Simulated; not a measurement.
# Ba4Sb3Zn2, r2SCAN: a self-consistent calculation at fixed positions

Program: an electronic-structure code (development build), plane waves with its own PAW datasets. The cell is a crystal's, with a point defect. It was generated, and needn't be a real material.

## Input

Lengths are in Å, energies in eV and positions fractional. Keys for the starting density, mixing and convergence are left out.

```yaml
crystal:
  lattice:
    - [0.029378, -0.070405, 7.014453]
    - [7.096047, -3.680013, 3.573432]
    - [7.064992, 3.676716, -3.513775]
  atoms:
    - { symbol: Ba, position: [0.299493, 0.067459, 0.665103] }
    - { symbol: Ba, position: [0.705662, 0.926122, 0.331827] }
    - { symbol: Ba, position: [0.184049, 0.681733, 0.061002] }
    - { symbol: Ba, position: [0.828948, 0.312478, 0.931415] }
    - { symbol: Sb, position: [0.713307, 0.17341, 0.597165] }
    - { symbol: Sb, position: [0.212123, 0.409545, 0.824518] }
    - { symbol: Sb, position: [0.811683, 0.585574, 0.18016] }
    - { symbol: Zn, position: [0.25106, 0.490029, 0.497323] }
    - { symbol: Zn, position: [0.746981, 0.511179, 0.485209] }
kpoints:
  mp_grid: { grid: [4, 3, 3], shift: [0.5, 0.5, 0.0] }
magnetization:
  spin_polarized: false
scf:
  occupations: { method: fermi_dirac }
  lower_state_search: "off"
hamiltonian:
  pseudopotentials: { kind: paw }
  xc: r2scan
basis:
  ecutwfc: 500
```

## Result

- Free energy: -50013.9882 eV per cell, -5557.1098 eV per atom (its zero depends on the PAW datasets)
- Energy extrapolated to zero smearing: -50013.9258 eV per cell
- Valence electrons: 109
- k-points at the start of the run: 18
- Spin: not polarised

Electrons near each atom are the smooth valence density's integral over a sphere (radii in Å: Ba 1.40, Sb 1.40, Zn 1.40). The spheres may overlap, only waves up to 11 Å⁻¹ are summed, and the values aren't ionic charges.

| Atom | Electrons |
|---|---|
| Ba 1 | 7.33 |
| Ba 2 | 7.34 |
| Ba 3 | 7.34 |
| Ba 4 | 7.33 |
| Sb 5 | 13.18 |
| Sb 6 | 13.14 |
| Sb 7 | 13.18 |
| Zn 8 | 11.17 |
| Zn 9 | 11.11 |

Long-wave Fourier components of the smooth valence density, as its integral over the cell times exp(-iG·r), in electrons:

| h k l | d, Å | Re | Im |
|---|---|---|---|
| 0 1 1 | 7.080 | 25.5 | 14.5 |
| 0 1 0 | 6.479 | -30.9 | -11.8 |
| 0 0 1 | 6.477 | -14.9 | 6.50 |
| 1 1 0 | 6.306 | -11.6 | 9.63 |
| 1 0 -1 | 6.264 | -8.52 | -8.19 |
| 1 1 -1 | 5.104 | 4.77 | -12.5 |
| 1 0 0 | 5.003 | 6.23 | 11.2 |
| 1 2 0 | 4.153 | 14.7 | -5.14 |
| 1 0 -2 | 4.128 | -10.6 | 0.87 |
| 1 1 1 | 4.097 | -11.5 | 0.61 |
| 1 -1 -1 | 4.075 | 12.0 | 3.34 |
| 0 2 1 | 3.962 | -27.5 | 2.56 |
| 0 1 2 | 3.961 | -10.4 | -10.3 |
| 1 2 1 | 3.931 | 5.11 | 8.22 |

This state isn't known to be the ground state.
